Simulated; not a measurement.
# BRh3Ho, PBE: a self-consistent calculation at fixed positions

Program: an electronic-structure code (development build), plane waves with its own PAW datasets. The cell is disordered. It was generated, and needn't be a real material.

## Input

Lengths are in Å, energies in eV and positions fractional. Keys for the starting density, mixing and convergence are left out.

```yaml
crystal:
  lattice:
    - [4.445777, -0.140615, 0.570945]
    - [0.449326, 4.398055, 0.027117]
    - [0.374154, -0.371783, 3.989492]
  atoms:
    - { symbol: B, position: [0.631857, 0.359567, 0.175766] }
    - { symbol: Rh, position: [0.946228, 0.696692, 0.040178] }
    - { symbol: Rh, position: [0.395617, 0.795804, 0.344418] }
    - { symbol: Rh, position: [0.24598, 0.202106, 0.008022] }
    - { symbol: Ho, position: [0.83182, 0.118259, 0.604219] }
kpoints:
  mp_grid: { grid: [4, 4, 5], shift: [0.5, 0.0, 0.5] }
magnetization:
  spin_polarized: false
scf:
  occupations: { method: fermi_dirac }
  lower_state_search: "off"
hamiltonian:
  pseudopotentials: { kind: paw }
  xc: pbe
basis:
  ecutwfc: 420
```

## Result

- Free energy: -30680.5892 eV per cell, -6136.1178 eV per atom (its zero depends on the PAW datasets)
- Energy extrapolated to zero smearing: -30680.2407 eV per cell
- Valence electrons: 75
- k-points at the start of the run: 40
- Spin: not polarised

Electrons near each atom are the smooth valence density's integral over a sphere (radii in Å: B 1.15, Rh 1.40, Ho 1.40). The spheres may overlap, only waves up to 11 Å⁻¹ are summed, and the values aren't ionic charges.

| Atom | Electrons |
|---|---|
| B 1 | 2.92 |
| Rh 2 | 16.51 |
| Rh 3 | 16.42 |
| Rh 4 | 16.54 |
| Ho 5 | 19.36 |

Long-wave Fourier components of the smooth valence density, as its integral over the cell times exp(-iG·r), in electrons:

| h k l | d, Å | Re | Im |
|---|---|---|---|
| 0 1 0 | 4.390 | 14.4 | -0.05 |
| 1 0 0 | 4.356 | 9.12 | -1.24 |
| 0 0 1 | 3.907 | 6.30 | -6.48 |
| 1 0 1 | 3.307 | -2.31 | -3.24 |
| 1 1 0 | 3.241 | 1.34 | -0.85 |
| 0 1 -1 | 3.066 | -25.8 | -4.50 |
| 1 -1 0 | 2.962 | -1.56 | 4.54 |
| 0 1 1 | 2.791 | 4.66 | 5.47 |
| 1 -1 1 | 2.657 | 9.51 | -20.7 |
| 1 1 1 | 2.627 | -33.2 | 11.3 |
| 1 0 -1 | 2.626 | 18.1 | -19.5 |
| 1 1 -1 | 2.380 | -15.8 | 0.29 |
| 0 2 0 | 2.195 | -17.9 | -14.7 |
| 2 0 0 | 2.178 | -5.04 | 19.9 |

This state isn't known to be the ground state.
